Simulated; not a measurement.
# Co3MoB3, PBE: a self-consistent calculation at fixed positions

Program: an electronic-structure code (development build), plane waves with its own PAW datasets. The cell is a crystal's, with a point defect. It was generated, and needn't be a real material.

## Input

Lengths are in Å, energies in eV and positions fractional. Keys for the starting density, mixing and convergence are left out.

```yaml
crystal:
  lattice:
    - [0.015059, -0.012628, 3.101067]
    - [3.155461, 0.003146, 0.015363]
    - [1.576623, 6.449256, -1.56915]
  atoms:
    - { symbol: Co, position: [0.18235, 0.824785, 0.358539] }
    - { symbol: Co, position: [0.814625, 0.174695, 0.639995] }
    - { symbol: Mo, position: [0.513621, 0.006413, 0.002098] }
    - { symbol: B, position: [0.366834, 0.622605, 0.747391] }
    - { symbol: Co, position: [0.622646, 0.36842, 0.253696] }
    - { symbol: B, position: [0.945812, 0.561075, 0.891193] }
    - { symbol: B, position: [0.052498, 0.432192, 0.110766] }
kpoints:
  mp_grid: { grid: [6, 6, 3], shift: [0.0, 0.5, 0.5] }
magnetization:
  spin_polarized: false
scf:
  occupations: { method: fermi_dirac }
  lower_state_search: "off"
hamiltonian:
  pseudopotentials: { kind: paw }
  xc: pbe
basis:
  ecutwfc: 420
```

## Result

- Free energy: -20799.7219 eV per cell, -2971.3888 eV per atom (its zero depends on the PAW datasets)
- Energy extrapolated to zero smearing: -20799.6162 eV per cell
- Valence electrons: 74
- k-points at the start of the run: 54
- Spin: not polarised

Electrons near each atom are the smooth valence density's integral over a sphere (radii in Å: Co 1.39, Mo 1.40, B 1.15). The spheres may overlap, only waves up to 11 Å⁻¹ are summed, and the values aren't ionic charges.

| Atom | Electrons |
|---|---|
| Co 1 | 17.04 |
| Co 2 | 16.78 |
| Mo 3 | 13.49 |
| B 4 | 3.15 |
| Co 5 | 18.36 |
| B 6 | 3.89 |
| B 7 | 4.35 |

Long-wave Fourier components of the smooth valence density, as its integral over the cell times exp(-iG·r), in electrons:

| h k l | d, Å | Re | Im |
|---|---|---|---|
| 0 0 1 | 6.441 | -4.41 | -13.6 |
| 0 0 2 | 3.221 | -10.9 | 0.21 |
| 0 1 1 | 3.066 | 5.02 | 7.44 |
| 0 1 0 | 3.063 | 7.01 | -8.80 |
| 1 0 -1 | 3.020 | -3.22 | -7.68 |
| 1 0 0 | 3.009 | -4.78 | 8.56 |
| 0 1 2 | 2.545 | -8.17 | 6.77 |
| 0 1 -1 | 2.540 | -7.80 | -7.05 |
| 1 0 -2 | 2.524 | -18.2 | -6.45 |
| 1 0 1 | 2.504 | -18.1 | 7.64 |
| 1 1 0 | 2.223 | 25.0 | 1.50 |
| 1 -1 -1 | 2.201 | 24.9 | 0.23 |
| 0 0 3 | 2.147 | 22.8 | 9.60 |
| 1 1 -1 | 2.104 | -18.2 | 9.76 |

This state isn't known to be the ground state.
